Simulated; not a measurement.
# Cs4Ga4H8, PBE: a self-consistent calculation at fixed positions

Program: an electronic-structure code (development build), plane waves with its own PAW datasets. The cell is a known structure type with other elements put in, at an estimated volume. It was generated, and needn't be a real material.

## Input

Lengths are in Å, energies in eV and positions fractional. Keys for the starting density, mixing and convergence are left out.

```yaml
crystal:
  lattice:
    - [7.64556, 0.0, 0.0]
    - [0.0, 4.599276, 0.0]
    - [0.0, 0.0, 9.792463]
  atoms:
    - { symbol: Cs, position: [0.3828, 0.25, 0.1734] }
    - { symbol: Cs, position: [0.1172, 0.75, 0.6734] }
    - { symbol: Cs, position: [0.8828, 0.25, 0.3266] }
    - { symbol: Cs, position: [0.6172, 0.75, 0.8266] }
    - { symbol: Ga, position: [0.4365, 0.25, 0.5351] }
    - { symbol: Ga, position: [0.0635, 0.75, 0.0351] }
    - { symbol: Ga, position: [0.9365, 0.25, 0.9649] }
    - { symbol: Ga, position: [0.5635, 0.75, 0.4649] }
    - { symbol: H, position: [0.2229, 0.25, 0.4822] }
    - { symbol: H, position: [0.2771, 0.75, 0.9822] }
    - { symbol: H, position: [0.7229, 0.25, 0.0178] }
    - { symbol: H, position: [0.7771, 0.75, 0.5178] }
    - { symbol: H, position: [0.1044, 0.75, 0.2056] }
    - { symbol: H, position: [0.3956, 0.25, 0.7056] }
    - { symbol: H, position: [0.6044, 0.75, 0.2944] }
    - { symbol: H, position: [0.8956, 0.25, 0.7944] }
kpoints:
  mp_grid: { grid: [3, 4, 2], shift: [0.5, 0.0, 0.0] }
magnetization:
  spin_polarized: false
scf:
  occupations: { method: fermi_dirac, width: 0.0133 }
  lower_state_search: "off"
hamiltonian:
  pseudopotentials: { kind: paw }
  xc: pbe
basis:
  ecutwfc: 420
```

## Result

- Free energy: -37945.6435 eV per cell, -2371.6027 eV per atom (its zero depends on the PAW datasets)
- Energy extrapolated to zero smearing: -37945.6435 eV per cell
- Valence electrons: 96
- k-points at the start of the run: 12
- Spin: not polarised

Electrons near each atom are the smooth valence density's integral over a sphere (radii in Å: Cs 1.40, Ga 1.40, H 0.66). The spheres may overlap, only waves up to 11 Å⁻¹ are summed, and the values aren't ionic charges.

| Atom | Electrons |
|---|---|
| Cs 1 | 6.70 |
| Cs 2 | 6.70 |
| Cs 3 | 6.70 |
| Cs 4 | 6.70 |
| Ga 5 | 12.20 |
| Ga 6 | 12.20 |
| Ga 7 | 12.20 |
| Ga 8 | 12.20 |
| H 9 | 0.65 |
| H 10 | 0.65 |
| H 11 | 0.65 |
| H 12 | 0.65 |
| H 13 | 0.65 |
| H 14 | 0.65 |
| H 15 | 0.65 |
| H 16 | 0.65 |

Long-wave Fourier components of the smooth valence density, as its integral over the cell times exp(-iG·r), in electrons:

| h k l | d, Å | Re | Im |
|---|---|---|---|
| 1 0 1 | 6.026 | 33.5 | 0.00 |
| 1 0 -1 | 6.026 | 33.5 | 0.00 |
| 0 0 2 | 4.896 | 27.9 | 0.00 |
| 0 1 1 | 4.163 | -5.11 | 0.00 |
| 0 1 -1 | 4.163 | 5.11 | 0.00 |
| 1 0 2 | 4.123 | -18.1 | 0.00 |
| 1 0 -2 | 4.123 | 18.1 | 0.00 |
| 2 0 0 | 3.823 | 27.9 | 0.00 |
| 1 1 1 | 3.656 | 13.9 | 0.00 |
| 1 1 -1 | 3.656 | 13.9 | 0.00 |
| 1 -1 1 | 3.656 | -13.9 | 0.00 |
| 1 -1 -1 | 3.656 | -13.9 | 0.00 |
| 2 0 1 | 3.561 | 4.74 | 0.00 |
| 2 0 -1 | 3.561 | -4.74 | 0.00 |

This state isn't known to be the ground state.
